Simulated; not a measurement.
# CsZn4P3, r2SCAN: a self-consistent calculation at fixed positions

Program: an electronic-structure code (development build), plane waves with its own PAW datasets. The cell is a known structure type with other elements put in, then strained and with its atoms displaced. It was generated, and needn't be a real material.

## Input

Lengths are in Å, energies in eV and positions fractional. Keys for the starting density, mixing and convergence are left out.

```yaml
crystal:
  lattice:
    - [4.138106, 0.005025, -0.027909]
    - [0.005025, 4.177087, 0.00414]
    - [-0.069228, 0.010269, 10.273455]
  atoms:
    - { symbol: Cs, position: [0.037235, 0.024601, 0.537853] }
    - { symbol: Zn, position: [0.003815, 0.50294, 0.148481] }
    - { symbol: Zn, position: [0.501991, 0.913841, 0.169807] }
    - { symbol: Zn, position: [0.089742, 0.459826, 0.832899] }
    - { symbol: Zn, position: [0.565518, 0.97829, 0.833985] }
    - { symbol: P, position: [0.435432, 0.403586, 0.271987] }
    - { symbol: P, position: [0.508949, 0.543835, 0.683096] }
    - { symbol: P, position: [0.171976, 0.951701, 0.008654] }
kpoints:
  mp_grid: { grid: [4, 4, 2], shift: [0.5, 0.0, 0.5] }
magnetization:
  spin_polarized: false
scf:
  occupations: { method: fermi_dirac, width: 0.1106 }
  lower_state_search: "off"
hamiltonian:
  pseudopotentials: { kind: paw }
  xc: r2scan
total_charge: -1
basis:
  ecutwfc: 500
```

## Result

- Free energy: -21258.9119 eV per cell, -2657.3640 eV per atom (its zero depends on the PAW datasets)
- Energy extrapolated to zero smearing: -21258.8510 eV per cell
- Valence electrons: 73
- k-points at the start of the run: 16
- Spin: not polarised

Electrons near each atom are the smooth valence density's integral over a sphere (radii in Å: Cs 1.40, Zn 1.40, P 1.39). The spheres may overlap, only waves up to 11 Å⁻¹ are summed, and the values aren't ionic charges.

| Atom | Electrons |
|---|---|
| Cs 1 | 6.77 |
| Zn 2 | 11.45 |
| Zn 3 | 11.72 |
| Zn 4 | 11.21 |
| Zn 5 | 11.29 |
| P 6 | 4.70 |
| P 7 | 4.56 |
| P 8 | 4.72 |

Long-wave Fourier components of the smooth valence density, as its integral over the cell times exp(-iG·r), in electrons:

| h k l | d, Å | Re | Im |
|---|---|---|---|
| 0 0 1 | 10.273 | 18.3 | 1.89 |
| 0 0 2 | 5.136 | -16.1 | -5.55 |
| 0 1 0 | 4.177 | 1.06 | 3.33 |
| 1 0 0 | 4.138 | -0.51 | -6.22 |
| 0 1 1 | 3.872 | 1.59 | 4.76 |
| 0 1 -1 | 3.867 | -4.98 | 1.99 |
| 1 0 -1 | 3.856 | -0.60 | -3.13 |
| 1 0 1 | 3.820 | -0.81 | -0.94 |
| 0 0 3 | 3.424 | -32.8 | 1.00 |
| 0 1 2 | 3.244 | 12.1 | 0.55 |
| 1 0 -2 | 3.244 | 9.00 | 0.96 |
| 0 1 -2 | 3.237 | 1.17 | -2.54 |
| 1 0 2 | 3.201 | 10.0 | -3.30 |
| 1 1 0 | 2.943 | -25.0 | -0.39 |

This state isn't known to be the ground state.
